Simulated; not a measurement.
# Au2Rb2Se2, r2SCAN: a self-consistent calculation at fixed positions

Program: an electronic-structure code (development build), plane waves with its own PAW datasets. The cell is a slab in vacuum. It was generated, and needn't be a real material.

## Input

Lengths are in Å, energies in eV and positions fractional. Keys for the starting density, mixing and convergence are left out.

```yaml
crystal:
  lattice:
    - [5.319939, 0.0, 0.0]
    - [1.362649, -5.150955, 0.0]
    - [0.0, 0.0, 21.94578315]
  atoms:
    - { symbol: Au, position: [0.013266, 0.014715, 0.47440172] }
    - { symbol: Au, position: [0.021448, 0.01252, 0.61268186] }
    - { symbol: Rb, position: [0.362603, 0.35694, 0.38731814] }
    - { symbol: Rb, position: [0.689804, 0.626272, 0.53296355] }
    - { symbol: Se, position: [0.768617, 0.787089, 0.39052001] }
    - { symbol: Se, position: [0.203053, 0.218912, 0.5458335] }
kpoints:
  mp_grid: { grid: [4, 4, 1], shift: [0.5, 0.0, 0.0] }
magnetization:
  spin_polarized: false
scf:
  occupations: { method: fermi_dirac }
  lower_state_search: "off"
hamiltonian:
  pseudopotentials: { kind: paw }
  xc: r2scan
efield:
  axis: 3
  dipole_correction: true
  amplitude: 0.078
basis:
  ecutwfc: 500
```

## Result

- Free energy: -43840.8328 eV per cell, -7306.8055 eV per atom (its zero depends on the PAW datasets)
- Energy extrapolated to zero smearing: -43840.8004 eV per cell
- Valence electrons: 88
- k-points at the start of the run: 8
- Spin: not polarised

Electrons near each atom are the smooth valence density's integral over a sphere (radii in Å: Au 1.40, Rb 1.40, Se 1.40). The spheres may overlap, only waves up to 11 Å⁻¹ are summed, and the values aren't ionic charges.

| Atom | Electrons |
|---|---|
| Au 1 | 17.92 |
| Au 2 | 17.92 |
| Rb 3 | 7.46 |
| Rb 4 | 7.50 |
| Se 5 | 14.94 |
| Se 6 | 15.50 |

Long-wave Fourier components of the smooth valence density, as the integral over the cell of the density times exp(-iG·r), in electrons:

| h k l | d, Å | Re | Im |
|---|---|---|---|
| 0 0 1 | 21.946 | -75.7 | -0.34 |
| 0 0 2 | 10.973 | 45.1 | -0.45 |
| 0 0 3 | 7.315 | -11.1 | 2.69 |
| 0 0 4 | 5.486 | -11.8 | -5.62 |
| 0 1 0 | 5.151 | 29.1 | -3.12 |
| 1 0 0 | 5.143 | 30.7 | -1.64 |
| 0 1 1 | 5.015 | -16.2 | 12.2 |
| 0 1 -1 | 5.015 | -34.0 | -3.87 |
| 1 0 1 | 5.007 | -17.6 | 12.6 |
| 1 0 -1 | 5.007 | -36.4 | -7.25 |
| 0 1 2 | 4.663 | 0.65 | -17.3 |
| 0 1 -2 | 4.663 | 29.6 | 3.97 |
| 1 0 2 | 4.657 | 2.72 | -18.9 |
| 1 0 -2 | 4.657 | 32.8 | 8.67 |

This state isn't known to be the ground state.
